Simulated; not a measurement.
# Li2OsBr6, PBE: a self-consistent calculation at fixed positions

Program: an electronic-structure code (development build), plane waves with its own PAW datasets. The cell is a known structure type with other elements put in, at an estimated volume. It was generated, and needn't be a real material.

## Input

Lengths are in Å, energies in eV and positions fractional. Keys for the starting density, mixing and convergence are left out.

```yaml
crystal:
  lattice:
    - [0.0, 4.817472, 4.817472]
    - [4.817472, 0.0, 4.817472]
    - [4.817472, 4.817472, 0.0]
  atoms:
    - { symbol: Li, position: [0.25, 0.25, 0.25] }
    - { symbol: Li, position: [0.75, 0.75, 0.75] }
    - { symbol: Os, position: [0.0, 0.0, 0.0] }
    - { symbol: Br, position: [0.756, 0.244, 0.244] }
    - { symbol: Br, position: [0.244, 0.756, 0.244] }
    - { symbol: Br, position: [0.244, 0.756, 0.756] }
    - { symbol: Br, position: [0.756, 0.244, 0.756] }
    - { symbol: Br, position: [0.244, 0.244, 0.756] }
    - { symbol: Br, position: [0.756, 0.756, 0.244] }
kpoints:
  mp_grid: { grid: [3, 3, 3], shift: [0.0, 0.0, 0.0] }
magnetization:
  spin_polarized: false
scf:
  occupations: { method: fermi_dirac }
  lower_state_search: "off"
hamiltonian:
  pseudopotentials: { kind: paw }
  xc: pbe
basis:
  ecutwfc: 420
```

## Result

- Free energy: -28497.0568 eV per cell, -3166.3396 eV per atom (its zero depends on the PAW datasets)
- Energy extrapolated to zero smearing: -28496.9690 eV per cell
- Valence electrons: 64
- k-points at the start of the run: 4
- Spin: not polarised

Electrons near each atom are the smooth valence density's integral over a sphere (radii in Å: Li 1.40, Os 1.40, Br 1.40). The spheres may overlap, only waves up to 11 Å⁻¹ are summed, and the values aren't ionic charges.

| Atom | Electrons |
|---|---|
| Li 1 | 2.13 |
| Li 2 | 2.13 |
| Os 3 | 15.35 |
| Br 4 | 6.23 |
| Br 5 | 6.23 |
| Br 6 | 6.23 |
| Br 7 | 6.23 |
| Br 8 | 6.23 |
| Br 9 | 6.23 |

Long-wave Fourier components of the smooth valence density, as its integral over the cell times exp(-iG·r), in electrons:

| h k l | d, Å | Re | Im |
|---|---|---|---|
| 0 1 0 | 5.563 | 14.5 | 0.00 |
| 1 0 0 | 5.563 | 14.5 | 0.00 |
| 1 1 1 | 5.563 | 14.5 | 0.00 |
| 0 0 1 | 5.563 | 14.5 | 0.00 |
| 0 1 1 | 4.817 | 18.2 | 0.00 |
| 1 0 1 | 4.817 | 18.2 | 0.00 |
| 1 1 0 | 4.817 | 18.2 | 0.00 |
| 1 1 2 | 3.406 | 6.62 | 0.00 |
| 1 2 1 | 3.406 | 6.62 | 0.00 |
| 1 -1 0 | 3.406 | 6.62 | 0.00 |
| 2 1 1 | 3.406 | 6.62 | 0.00 |
| 0 1 -1 | 3.406 | 6.62 | 0.00 |
| 1 0 -1 | 3.406 | 6.62 | 0.00 |
| 0 2 1 | 2.905 | 8.61 | 0.00 |

This state isn't known to be the ground state.
